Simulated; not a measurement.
# F24Sb4Ba2, r2SCAN: a self-consistent calculation at fixed positions

Program: an electronic-structure code (development build), plane waves with its own PAW datasets. The cell is disordered. It was generated, and needn't be a real material.

## Input

Lengths are in Å, energies in eV and positions fractional. Keys for the starting density, mixing and convergence are left out.

```yaml
crystal:
  lattice:
    - [6.887505, -0.096093, 1.452116]
    - [-0.025635, 7.243894, -1.281253]
    - [-0.985253, 0.725046, 6.758253]
  atoms:
    - { symbol: F, position: [0.973458, 0.465673, 0.10793] }
    - { symbol: F, position: [0.314283, 0.720258, 0.889887] }
    - { symbol: Sb, position: [0.108512, 0.900163, 0.740012] }
    - { symbol: Sb, position: [0.221709, 0.970515, 0.133691] }
    - { symbol: Sb, position: [0.96288, 0.773171, 0.38666] }
    - { symbol: Sb, position: [0.017797, 0.44881, 0.56437] }
    - { symbol: F, position: [0.217996, 0.330551, 0.172226] }
    - { symbol: F, position: [0.232991, 0.641551, 0.29995] }
    - { symbol: F, position: [0.469909, 0.699385, 0.100659] }
    - { symbol: F, position: [0.186941, 0.195602, 0.913737] }
    - { symbol: F, position: [0.538158, 0.819558, 0.703123] }
    - { symbol: F, position: [0.588225, 0.203114, 0.900758] }
    - { symbol: F, position: [0.515248, 0.582658, 0.869506] }
    - { symbol: F, position: [0.80195, 0.645602, 0.115234] }
    - { symbol: F, position: [0.592579, 0.108406, 0.662178] }
    - { symbol: F, position: [0.026342, 0.615446, 0.863841] }
    - { symbol: F, position: [0.658688, 0.973447, 0.845301] }
    - { symbol: F, position: [0.153531, 0.20187, 0.663913] }
    - { symbol: F, position: [0.818964, 0.00425, 0.62841] }
    - { symbol: F, position: [0.975701, 0.079194, 0.997069] }
    - { symbol: F, position: [0.412963, 0.010351, 0.818407] }
    - { symbol: F, position: [0.114512, 0.668351, 0.090772] }
    - { symbol: F, position: [0.442438, 0.349188, 0.046307] }
    - { symbol: F, position: [0.827405, 0.157157, 0.838044] }
    - { symbol: F, position: [0.817041, 0.711541, 0.695624] }
    - { symbol: F, position: [0.98267, 0.284875, 0.263483] }
    - { symbol: Ba, position: [0.551265, 0.512734, 0.446853] }
    - { symbol: Ba, position: [0.656197, 0.031719, 0.254411] }
    - { symbol: F, position: [0.381278, 0.163133, 0.557131] }
    - { symbol: F, position: [0.396594, 0.297114, 0.790633] }
kpoints:
  mp_grid: { grid: [3, 3, 3], shift: [0.0, 0.5, 0.5] }
magnetization:
  spin_polarized: false
scf:
  occupations: { method: fermi_dirac, width: 0.0781 }
  lower_state_search: "off"
hamiltonian:
  pseudopotentials: { kind: paw }
  xc: r2scan
basis:
  ecutwfc: 500
```

## Result

- Free energy: -57286.8177 eV per cell, -1909.5606 eV per atom (its zero depends on the PAW datasets)
- Energy extrapolated to zero smearing: -57286.5760 eV per cell
- Valence electrons: 248
- k-points at the start of the run: 14
- Spin: not polarised

Electrons near each atom are the smooth valence density's integral over a sphere (radii in Å: F 0.96, Sb 1.40, Ba 1.40). The spheres may overlap, only waves up to 11 Å⁻¹ are summed, and the values aren't ionic charges.

| Atom | Electrons |
|---|---|
| F 1 | 6.57 |
| F 2 | 6.67 |
| Sb 3 | 12.84 |
| Sb 4 | 12.88 |
| Sb 5 | 13.13 |
| Sb 6 | 12.78 |
| F 7 | 6.60 |
| F 8 | 6.72 |
| F 9 | 6.64 |
| F 10 | 6.71 |
| F 11 | 6.63 |
| F 12 | 6.65 |
| F 13 | 6.54 |
| F 14 | 6.64 |
| F 15 | 6.70 |
| F 16 | 6.69 |
| F 17 | 6.68 |
| F 18 | 6.74 |
| F 19 | 6.75 |
| F 20 | 6.75 |
| F 21 | 6.76 |
| F 22 | 6.74 |
| F 23 | 6.57 |
| F 24 | 6.68 |
| F 25 | 6.71 |
| F 26 | 6.67 |
| Ba 27 | 7.30 |
| Ba 28 | 7.34 |
| F 29 | 6.65 |
| F 30 | 6.61 |

Long-wave Fourier components of the smooth valence density, as the integral over the cell of the density times exp(-iG·r), in electrons:

| h k l | d, Å | Re | Im |
|---|---|---|---|
| 0 1 0 | 7.331 | 15.5 | 5.11 |
| 1 0 0 | 7.018 | 18.0 | -20.5 |
| 0 0 1 | 6.841 | 28.4 | 29.3 |
| 1 -1 0 | 5.198 | -3.29 | -7.07 |
| 0 1 -1 | 5.169 | -6.91 | -30.0 |
| 1 0 1 | 5.047 | -19.6 | -35.1 |
| 1 1 0 | 4.950 | -16.4 | 15.9 |
| 0 1 1 | 4.849 | 13.2 | 26.6 |
| 1 0 -1 | 4.763 | -2.70 | 2.30 |
| 1 -1 1 | 4.327 | -0.45 | 4.66 |
| 1 1 -1 | 4.015 | 22.6 | -5.73 |
| 1 1 1 | 4.006 | 9.64 | -16.2 |
| 1 -1 -1 | 3.974 | -2.22 | -0.60 |
| 0 2 0 | 3.666 | -9.08 | -23.8 |

This state isn't known to be the ground state.
